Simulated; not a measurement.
# Bi4S4Br4, LDA: a self-consistent calculation at fixed positions

Program: an electronic-structure code (development build), plane waves with its own PAW datasets. The cell is a slab in vacuum. It was generated, and needn't be a real material.

## Input

Lengths are in Å, energies in eV and positions fractional. Keys for the starting density, mixing and convergence are left out.

```yaml
crystal:
  lattice:
    - [8.002653, 0.0, 0.0]
    - [-0.080966, -3.883793, 0.0]
    - [0.0, 0.0, 25.10503377]
  atoms:
    - { symbol: Bi, position: [0.144893, 0.291543, 0.45310535] }
    - { symbol: Bi, position: [0.852335, 0.789333, 0.34991115] }
    - { symbol: Bi, position: [0.636058, 0.328037, 0.54106502] }
    - { symbol: Bi, position: [0.359882, 0.848154, 0.64218352] }
    - { symbol: S, position: [0.791816, 0.302081, 0.41140953] }
    - { symbol: S, position: [0.208529, 0.780671, 0.39280597] }
    - { symbol: S, position: [0.309999, 0.30626, 0.57802249] }
    - { symbol: S, position: [0.705177, 0.884602, 0.60546735] }
    - { symbol: Br, position: [0.477143, 0.206403, 0.33857752] }
    - { symbol: Br, position: [0.513568, 0.796389, 0.46644037] }
    - { symbol: Br, position: [0.96994, 0.360956, 0.66142248] }
    - { symbol: Br, position: [0.020662, 0.833291, 0.51950489] }
kpoints:
  mp_grid: { grid: [3, 5, 1], shift: [0.5, 0.0, 0.0] }
magnetization:
  spin_polarized: false
scf:
  occupations: { method: fermi_dirac }
  lower_state_search: "off"
hamiltonian:
  pseudopotentials: { kind: paw }
  xc: lda
efield:
  axis: 3
  dipole_correction: true
  amplitude: 0.199
basis:
  ecutwfc: 420
```

## Result

- Free energy: -62597.7167 eV per cell, -5216.4764 eV per atom (its zero depends on the PAW datasets)
- Energy extrapolated to zero smearing: -62597.6762 eV per cell
- Valence electrons: 112
- k-points at the start of the run: 8
- Spin: not polarised

Electrons near each atom are the smooth valence density's integral over a sphere (radii in Å: Bi 1.40, S 1.32, Br 1.40). The spheres may overlap, only waves up to 11 Å⁻¹ are summed, and the values aren't ionic charges.

| Atom | Electrons |
|---|---|
| Bi 1 | 12.84 |
| Bi 2 | 12.72 |
| Bi 3 | 12.79 |
| Bi 4 | 12.72 |
| S 5 | 5.25 |
| S 6 | 5.29 |
| S 7 | 5.27 |
| S 8 | 5.24 |
| Br 9 | 5.93 |
| Br 10 | 6.07 |
| Br 11 | 5.90 |
| Br 12 | 6.13 |

Long-wave Fourier components of the smooth valence density, as its integral over the cell times exp(-iG·r), in electrons:

| h k l | d, Å | Re | Im |
|---|---|---|---|
| 0 0 1 | 25.105 | -87.0 | -2.02 |
| 0 0 2 | 12.553 | 31.8 | 2.09 |
| 0 0 3 | 8.368 | 12.9 | -0.50 |
| 1 0 0 | 8.001 | -1.79 | 0.09 |
| 1 0 1 | 7.623 | 9.69 | -7.56 |
| 1 0 -1 | 7.623 | -6.05 | 8.84 |
| 1 0 2 | 6.747 | -7.83 | 12.8 |
| 1 0 -2 | 6.747 | 4.66 | -16.5 |
| 0 0 4 | 6.276 | -22.2 | -0.63 |
| 1 0 3 | 5.783 | -5.04 | -14.6 |
| 1 0 -3 | 5.783 | 6.24 | 18.0 |
| 0 0 5 | 5.021 | 4.55 | -0.05 |
| 1 0 4 | 4.938 | 20.2 | 11.6 |
| 1 0 -4 | 4.938 | -18.4 | -11.2 |

This state isn't known to be the ground state.
